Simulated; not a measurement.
# Ba2Sb4, PBE: a self-consistent calculation at fixed positions

Program: an electronic-structure code (development build), plane waves with its own PAW datasets. The cell is strained, with displaced atoms. It was generated, and needn't be a real material.

## Input

Lengths are in Å, energies in eV and positions fractional. Keys for the starting density, mixing and convergence are left out.

```yaml
crystal:
  lattice:
    - [5.180834, 0.016717, -0.021786]
    - [0.014069, 4.393231, -0.040437]
    - [-1.929518, -0.091862, 9.474411]
  atoms:
    - { symbol: Ba, position: [0.455776, 0.227848, 0.331893] }
    - { symbol: Ba, position: [0.595774, 0.731015, 0.742039] }
    - { symbol: Sb, position: [0.833732, 0.287965, 0.027666] }
    - { symbol: Sb, position: [0.176978, 0.688119, 0.947436] }
    - { symbol: Sb, position: [0.016277, 0.251997, 0.60271] }
    - { symbol: Sb, position: [0.033858, 0.692696, 0.387906] }
kpoints:
  mp_grid: { grid: [4, 4, 2], shift: [0.0, 0.5, 0.0] }
magnetization:
  spin_polarized: false
scf:
  occupations: { method: fermi_dirac, width: 0.0465 }
  lower_state_search: "off"
hamiltonian:
  pseudopotentials: { kind: paw }
  xc: pbe
basis:
  ecutwfc: 420
```

## Result

- Free energy: -37840.2940 eV per cell, -6306.7157 eV per atom (its zero depends on the PAW datasets)
- Energy extrapolated to zero smearing: -37840.2889 eV per cell
- Valence electrons: 80
- k-points at the start of the run: 16
- Spin: not polarised

Electrons near each atom are the smooth valence density's integral over a sphere (radii in Å: Ba 1.40, Sb 1.40). The spheres may overlap, only waves up to 11 Å⁻¹ are summed, and the values aren't ionic charges.

| Atom | Electrons |
|---|---|
| Ba 1 | 7.40 |
| Ba 2 | 7.42 |
| Sb 3 | 13.04 |
| Sb 4 | 13.09 |
| Sb 5 | 13.08 |
| Sb 6 | 13.12 |

Long-wave Fourier components of the smooth valence density, as the integral over the cell of the density times exp(-iG·r), in electrons:

| h k l | d, Å | Re | Im |
|---|---|---|---|
| 0 0 1 | 9.465 | 0.48 | 2.62 |
| 1 0 0 | 5.072 | 23.9 | -2.30 |
| 1 0 -1 | 4.906 | -3.59 | 3.32 |
| 0 0 2 | 4.732 | 16.3 | 8.23 |
| 0 1 0 | 4.393 | -11.1 | -1.21 |
| 1 0 1 | 4.134 | -4.40 | 3.60 |
| 0 1 -1 | 4.013 | -2.17 | 2.07 |
| 0 1 1 | 3.957 | -5.14 | 2.58 |
| 1 0 -2 | 3.876 | 8.26 | 0.87 |
| 1 1 0 | 3.325 | 7.36 | 0.63 |
| 1 -1 0 | 3.316 | -19.9 | 2.59 |
| 1 1 -1 | 3.292 | 0.60 | -1.66 |
| 1 -1 -1 | 3.253 | 1.37 | -2.13 |
| 0 1 -2 | 3.249 | 17.5 | -0.67 |

This state isn't known to be the ground state.
